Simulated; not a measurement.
# La2Cu8P6, PBE: a self-consistent calculation at fixed positions

Program: an electronic-structure code (development build), plane waves with its own PAW datasets. The cell is strained, with displaced atoms. It was generated, and needn't be a real material.

## Input

Lengths are in Å, energies in eV and positions fractional. Keys for the starting density, mixing and convergence are left out.

```yaml
crystal:
  lattice:
    - [5.784905, 0.004317, -0.048968]
    - [0.004317, 5.954622, 0.019435]
    - [-0.062207, 0.02469, 7.233118]
  atoms:
    - { symbol: La, position: [0.251167, 0.232953, 0.030907] }
    - { symbol: La, position: [0.751693, 0.701969, 0.985313] }
    - { symbol: Cu, position: [0.48426, 0.03077, 0.656592] }
    - { symbol: Cu, position: [0.479313, 0.453508, 0.695763] }
    - { symbol: Cu, position: [0.025932, 0.500727, 0.690059] }
    - { symbol: Cu, position: [0.072453, 0.008988, 0.686347] }
    - { symbol: Cu, position: [0.989341, 0.962241, 0.333657] }
    - { symbol: Cu, position: [0.963936, 0.46819, 0.296957] }
    - { symbol: Cu, position: [0.536668, 0.47647, 0.310849] }
    - { symbol: Cu, position: [0.499147, 0.022533, 0.360021] }
    - { symbol: P, position: [0.758098, 0.23132, 0.869286] }
    - { symbol: P, position: [0.225619, 0.725442, 0.838122] }
    - { symbol: P, position: [0.22782, 0.764792, 0.146316] }
    - { symbol: P, position: [0.770878, 0.279359, 0.163082] }
    - { symbol: P, position: [0.237629, 0.231741, 0.452161] }
    - { symbol: P, position: [0.794363, 0.773393, 0.524808] }
kpoints:
  mp_grid: { grid: [3, 3, 3], shift: [0.0, 0.0, 0.0] }
magnetization:
  spin_polarized: false
scf:
  occupations: { method: fermi_dirac }
  lower_state_search: "off"
hamiltonian:
  pseudopotentials: { kind: paw }
  xc: pbe
basis:
  ecutwfc: 420
```

## Result

- Free energy: -70039.0293 eV per cell, -4377.4393 eV per atom (its zero depends on the PAW datasets)
- Energy extrapolated to zero smearing: -70038.9715 eV per cell
- Valence electrons: 204
- k-points at the start of the run: 14
- Spin: not polarised

Electrons near each atom are the smooth valence density's integral over a sphere (radii in Å: La 1.40, Cu 1.40, P 1.39). The spheres may overlap, only waves up to 11 Å⁻¹ are summed, and the values aren't ionic charges.

| Atom | Electrons |
|---|---|
| La 1 | 8.36 |
| La 2 | 8.33 |
| Cu 3 | 18.88 |
| Cu 4 | 18.61 |
| Cu 5 | 18.90 |
| Cu 6 | 18.92 |
| Cu 7 | 19.06 |
| Cu 8 | 19.27 |
| Cu 9 | 18.81 |
| Cu 10 | 19.00 |
| P 11 | 4.84 |
| P 12 | 5.15 |
| P 13 | 4.79 |
| P 14 | 5.97 |
| P 15 | 5.09 |
| P 16 | 4.78 |

Long-wave Fourier components of the smooth valence density, as its integral over the cell times exp(-iG·r), in electrons:

| h k l | d, Å | Re | Im |
|---|---|---|---|
| 0 0 1 | 7.232 | -42.7 | 0.14 |
| 0 1 0 | 5.955 | -0.79 | -14.1 |
| 1 0 0 | 5.784 | 1.36 | -5.62 |
| 0 1 1 | 4.612 | -14.1 | 7.04 |
| 0 1 -1 | 4.582 | -14.4 | 2.27 |
| 1 0 -1 | 4.555 | -11.6 | 5.27 |
| 1 0 1 | 4.480 | 24.2 | 0.38 |
| 1 1 0 | 4.152 | -8.70 | 0.47 |
| 1 -1 0 | 4.146 | 4.54 | -26.3 |
| 1 -1 -1 | 3.623 | 5.33 | 7.64 |
| 0 0 2 | 3.616 | -64.2 | 1.93 |
| 1 1 -1 | 3.613 | 11.0 | -2.38 |
| 1 1 1 | 3.589 | -1.03 | -7.11 |
| 1 -1 1 | 3.571 | 2.92 | 8.18 |

This state isn't known to be the ground state.
